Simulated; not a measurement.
# Sc2S2B, r2SCAN: a self-consistent calculation at fixed positions

Program: an electronic-structure code (development build), plane waves with its own PAW datasets. The cell is a known structure type with other elements put in, then strained and with its atoms displaced. It was generated, and needn't be a real material.

## Input

Lengths are in Å, energies in eV and positions fractional. Keys for the starting density, mixing and convergence are left out.

```yaml
crystal:
  lattice:
    - [3.41015, -0.043994, -0.027141]
    - [-1.743175, 3.014007, 0.056495]
    - [-0.070963, 0.129591, 8.765826]
  atoms:
    - { symbol: Sc, position: [0.335315, 0.640642, 0.146416] }
    - { symbol: Sc, position: [0.663614, 0.326923, 0.85624] }
    - { symbol: S, position: [0.313434, 0.682452, 0.664522] }
    - { symbol: S, position: [0.681402, 0.343568, 0.321272] }
    - { symbol: B, position: [0.998832, 0.996814, 0.012393] }
kpoints:
  mp_grid: { grid: [6, 6, 2], shift: [0.0, 0.0, 0.5] }
magnetization:
  spin_polarized: false
scf:
  occupations: { method: fermi_dirac, width: 0.0115 }
  lower_state_search: "off"
hamiltonian:
  pseudopotentials: { kind: paw }
  xc: r2scan
basis:
  ecutwfc: 500
```

## Result

- Free energy: -6252.2463 eV per cell, -1250.4493 eV per atom (its zero depends on the PAW datasets)
- Energy extrapolated to zero smearing: -6252.2446 eV per cell
- Valence electrons: 37
- k-points at the start of the run: 36
- Spin: not polarised

Electrons near each atom are the smooth valence density's integral over a sphere (radii in Å: Sc 1.40, S 1.32, B 1.15). The spheres may overlap, only waves up to 11 Å⁻¹ are summed, and the values aren't ionic charges.

| Atom | Electrons |
|---|---|
| Sc 1 | 9.97 |
| Sc 2 | 9.73 |
| S 3 | 5.21 |
| S 4 | 5.28 |
| B 5 | 2.80 |

Long-wave Fourier components of the smooth valence density, as its integral over the cell times exp(-iG·r), in electrons:

| h k l | d, Å | Re | Im |
|---|---|---|---|
| 0 0 1 | 8.762 | 9.93 | -0.56 |
| 0 0 2 | 4.381 | -6.46 | -0.74 |
| 1 -1 0 | 2.994 | -7.17 | 0.25 |
| 0 1 0 | 2.990 | -8.10 | -0.46 |
| 1 0 0 | 2.930 | -7.03 | -0.07 |
| 0 0 3 | 2.921 | -5.05 | 0.62 |
| 1 -1 -1 | 2.858 | -5.85 | 1.43 |
| 0 1 1 | 2.855 | 2.47 | 0.43 |
| 1 -1 1 | 2.809 | 4.55 | -0.99 |
| 0 1 -1 | 2.805 | -6.03 | -1.78 |
| 1 0 1 | 2.779 | -6.01 | 0.24 |
| 1 0 -1 | 2.778 | 2.63 | 0.22 |
| 1 -1 -2 | 2.505 | -8.21 | 0.81 |
| 0 1 2 | 2.504 | 14.6 | 0.74 |

This state isn't known to be the ground state.
